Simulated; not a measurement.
# C2BiSbO6, a composed functional: a self-consistent calculation at fixed positions

Program: an electronic-structure code (development build), plane waves with its own PAW datasets. The cell is a known structure type with other elements put in, at an estimated volume. It was generated, and needn't be a real material.

## Input

Lengths are in Å, energies in eV and positions fractional. Keys for the starting density, mixing and convergence are left out.

```yaml
crystal:
  lattice:
    - [2.644686, 1.526909, 4.302555]
    - [-2.644686, 1.526909, 4.302555]
    - [0.0, -3.053818, 4.302555]
  atoms:
    - { symbol: C, position: [0.2511, 0.2511, 0.2511] }
    - { symbol: C, position: [0.7489, 0.7489, 0.7489] }
    - { symbol: Bi, position: [0.0, 0.0, 0.0] }
    - { symbol: Sb, position: [0.5, 0.5, 0.5] }
    - { symbol: O, position: [0.76354, 0.69998, 0.26791] }
    - { symbol: O, position: [0.26791, 0.76354, 0.69998] }
    - { symbol: O, position: [0.69998, 0.26791, 0.76354] }
    - { symbol: O, position: [0.23646, 0.30002, 0.73209] }
    - { symbol: O, position: [0.73209, 0.23646, 0.30002] }
    - { symbol: O, position: [0.30002, 0.73209, 0.23646] }
kpoints:
  mp_grid: { grid: [4, 4, 4], shift: [0.0, 0.0, 0.0] }
magnetization:
  spin_polarized: false
scf:
  occupations: { method: fermi_dirac }
  lower_state_search: "off"
hamiltonian:
  pseudopotentials: { kind: paw }
  xc: { exchange: r2scan, correlation: pbe }
basis:
  ecutwfc: 500
```

## Result

- Free energy: -22794.7291 eV per cell, -2279.4729 eV per atom (its zero depends on the PAW datasets)
- Energy extrapolated to zero smearing: -22794.6410 eV per cell
- Valence electrons: 74
- k-points at the start of the run: 14
- Spin: not polarised

Electrons near each atom are the smooth valence density's integral over a sphere (radii in Å: C 1.06, Bi 1.40, Sb 1.40, O 0.95). The spheres may overlap, only waves up to 11 Å⁻¹ are summed, and the values aren't ionic charges.

| Atom | Electrons |
|---|---|
| C 1 | 2.81 |
| C 2 | 2.81 |
| Bi 3 | 13.42 |
| Sb 4 | 16.91 |
| O 5 | 5.96 |
| O 6 | 5.96 |
| O 7 | 5.96 |
| O 8 | 5.96 |
| O 9 | 5.96 |
| O 10 | 5.96 |

Long-wave Fourier components of the smooth valence density, as its integral over the cell times exp(-iG·r), in electrons:

| h k l | d, Å | Re | Im |
|---|---|---|---|
| 0 0 1 | 4.317 | -4.23 | 0.00 |
| 0 1 0 | 4.317 | -4.23 | 0.00 |
| 1 0 0 | 4.317 | -4.23 | 0.00 |
| 1 1 1 | 4.303 | -4.21 | 0.00 |
| 1 1 0 | 3.736 | 24.3 | 0.00 |
| 0 1 1 | 3.736 | 24.3 | 0.00 |
| 1 0 1 | 3.736 | 24.3 | 0.00 |
| 0 1 -1 | 2.645 | 9.81 | 0.00 |
| 1 0 -1 | 2.645 | 9.81 | 0.00 |
| 1 -1 0 | 2.645 | 9.81 | 0.00 |
| 1 2 1 | 2.638 | 10.3 | 0.00 |
| 1 1 2 | 2.638 | 10.3 | 0.00 |
| 2 1 1 | 2.638 | 10.3 | 0.00 |
| 1 1 -1 | 2.255 | -0.41 | 0.00 |

This state isn't known to be the ground state.
